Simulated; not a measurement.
# GaN4H12, a composed functional: a self-consistent calculation at fixed positions

Program: an electronic-structure code (development build), plane waves with its own PAW datasets. The system is an isolated atom, molecule or cluster in a periodic box.

## Input

Lengths are in Å, energies in eV and positions fractional. Keys for the starting density, mixing and convergence are left out.

```yaml
crystal:
  lattice:
    - [11.809594, 0.0, 0.0]
    - [0.0, 11.809594, 0.0]
    - [0.0, 0.0, 11.809594]
  atoms:
    - { symbol: Ga, position: [0.5, 0.5, 0.5] }
    - { symbol: "N", position: [0.585487398, 0.585487398, 0.585487398] }
    - { symbol: H, position: [0.570542711, 0.570542711, 0.669232054] }
    - { symbol: H, position: [0.669232054, 0.570542711, 0.570542711] }
    - { symbol: H, position: [0.570542711, 0.669232054, 0.570542711] }
    - { symbol: "N", position: [0.585487398, 0.414512602, 0.414512602] }
    - { symbol: H, position: [0.636335606, 0.363664394, 0.462353736] }
    - { symbol: H, position: [0.537646264, 0.363664394, 0.363664394] }
    - { symbol: H, position: [0.636335606, 0.462353736, 0.363664394] }
    - { symbol: "N", position: [0.414512602, 0.585487398, 0.414512602] }
    - { symbol: H, position: [0.363664394, 0.636335606, 0.462353736] }
    - { symbol: H, position: [0.462353736, 0.636335606, 0.363664394] }
    - { symbol: H, position: [0.363664394, 0.537646264, 0.363664394] }
    - { symbol: "N", position: [0.414512602, 0.414512602, 0.585487398] }
    - { symbol: H, position: [0.429457289, 0.429457289, 0.669232054] }
    - { symbol: H, position: [0.330767946, 0.429457289, 0.570542711] }
    - { symbol: H, position: [0.429457289, 0.330767946, 0.570542711] }
kpoints:
  mp_grid: { grid: [1, 1, 1], shift: [0.0, 0.0, 0.0] }
magnetization:
  spin_polarized: true
scf:
  occupations: { method: fermi_dirac, width: 0.014 }
hamiltonian:
  pseudopotentials: { kind: paw }
  xc:
    exchange: { pbe: { weight: 1.0, kappa: 1.162, mu: 0.1521 } }
    correlation: { pbe: { weight: 1.0, beta: 0.0875 } }
basis:
  ecutwfc: 420
```

## Result

- Free energy: -5450.2428 eV per cell, -320.6025 eV per atom (its zero depends on the PAW datasets)
- Energy extrapolated to zero smearing: -5450.2426 eV per cell
- Valence electrons: 45
- k-points at the start of the run: 1
- Spin: collinear
- Total spin moment of the cell: about 1.0 μB

Electrons near each atom are the smooth valence density's integral over a sphere (radii in Å: Ga 1.40, N 1.02, H 0.66). The spheres may overlap, only waves up to 11 Å⁻¹ are summed, and the values aren't ionic charges. The spin moments are the program's own, from other spheres that don't overlap.

| Atom | Electrons | Spin moment, μB |
|---|---|---|
| Ga 1 | 14.50 | 0.00 |
| N 2 | 5.66 | 0.01 |
| H 3 | 0.94 | 0.00 |
| H 4 | 0.94 | 0.00 |
| H 5 | 0.94 | 0.00 |
| N 6 | 5.67 | 0.01 |
| H 7 | 0.94 | 0.00 |
| H 8 | 0.94 | 0.00 |
| H 9 | 0.94 | 0.00 |
| N 10 | 5.67 | 0.01 |
| H 11 | 0.94 | 0.00 |
| H 12 | 0.94 | 0.00 |
| H 13 | 0.94 | 0.00 |
| N 14 | 5.66 | 0.01 |
| H 15 | 0.94 | 0.00 |
| H 16 | 0.94 | 0.00 |
| H 17 | 0.94 | 0.00 |

Long-wave Fourier components of the smooth valence density, as its integral over the cell times exp(-iG·r), in electrons:

| h k l | d, Å | Re | Im |
|---|---|---|---|
| 0 0 1 | 11.810 | -37.9 | 0.01 |
| 0 1 0 | 11.810 | -37.7 | 0.00 |
| 1 0 0 | 11.810 | -37.7 | 0.00 |
| 0 1 1 | 8.351 | 32.1 | -0.02 |
| 0 1 -1 | 8.351 | 32.1 | 0.02 |
| 1 0 1 | 8.351 | 32.1 | -0.02 |
| 1 0 -1 | 8.351 | 32.1 | 0.02 |
| 1 1 0 | 8.351 | 32.4 | 0.00 |
| 1 -1 0 | 8.351 | 31.7 | 0.00 |
| 1 1 1 | 6.818 | -27.8 | -3.68 |
| 1 1 -1 | 6.818 | -27.8 | 3.68 |
| 1 -1 1 | 6.818 | -27.4 | 3.80 |
| 1 -1 -1 | 6.818 | -27.4 | -3.80 |
| 0 0 2 | 5.905 | 22.4 | 0.03 |

This state isn't known to be the ground state.
